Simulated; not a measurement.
# C2Li2Br2, a composed functional: a self-consistent calculation at fixed positions

Program: an electronic-structure code (development build), plane waves with its own PAW datasets. The cell is a known structure type with other elements put in, at an estimated volume. It was generated, and needn't be a real material.

## Input

Lengths are in Å, energies in eV and positions fractional. Keys for the starting density, mixing and convergence are left out.

```yaml
crystal:
  lattice:
    - [4.029232, 0.0, 0.0]
    - [0.0, 4.029232, 0.0]
    - [0.0, 0.0, 6.683861]
  atoms:
    - { symbol: C, position: [0.0, 0.5, 0.7783] }
    - { symbol: C, position: [0.5, 0.0, 0.2217] }
    - { symbol: Li, position: [0.0, 0.5, 0.353] }
    - { symbol: Li, position: [0.5, 0.0, 0.647] }
    - { symbol: Br, position: [0.0, 0.0, 0.0] }
    - { symbol: Br, position: [0.5, 0.5, 0.0] }
kpoints:
  mp_grid: { grid: [5, 5, 3], shift: [0.0, 0.0, 0.5] }
magnetization:
  spin_polarized: false
scf:
  occupations: { method: fermi_dirac }
  lower_state_search: "off"
hamiltonian:
  pseudopotentials: { kind: paw }
  xc: { exchange: r2scan, correlation: pbe }
basis:
  ecutwfc: 500
```

## Result

- Free energy: -6485.8939 eV per cell, -1080.9823 eV per atom (its zero depends on the PAW datasets)
- Energy extrapolated to zero smearing: -6485.8147 eV per cell
- Valence electrons: 28
- k-points at the start of the run: 12
- Spin: not polarised

Electrons near each atom are the smooth valence density's integral over a sphere (radii in Å: C 1.06, Li 1.40, Br 1.40). The spheres may overlap, only waves up to 11 Å⁻¹ are summed, and the values aren't ionic charges.

| Atom | Electrons |
|---|---|
| C 1 | 3.13 |
| C 2 | 3.13 |
| Li 3 | 2.30 |
| Li 4 | 2.30 |
| Br 5 | 6.14 |
| Br 6 | 6.14 |

Long-wave Fourier components of the smooth valence density, as its integral over the cell times exp(-iG·r), in electrons:

| h k l | d, Å | Re | Im |
|---|---|---|---|
| 0 0 1 | 6.684 | 9.85 | 0.00 |
| 0 1 1 | 3.451 | 0.00 | -2.04 |
| 0 1 -1 | 3.451 | 0.00 | 2.04 |
| 1 0 1 | 3.451 | 0.00 | 2.04 |
| 1 0 -1 | 3.451 | 0.00 | -2.04 |
| 0 0 2 | 3.342 | 1.11 | 0.00 |
| 1 1 0 | 2.849 | -2.54 | 0.00 |
| 1 -1 0 | 2.849 | -2.54 | 0.00 |
| 1 1 1 | 2.621 | 5.59 | 0.00 |
| 1 1 -1 | 2.621 | 5.59 | 0.00 |
| 1 -1 1 | 2.621 | 5.59 | 0.00 |
| 1 -1 -1 | 2.621 | 5.59 | 0.00 |
| 0 1 2 | 2.572 | 0.00 | -4.36 |
| 0 1 -2 | 2.572 | 0.00 | 4.36 |

This state isn't known to be the ground state.
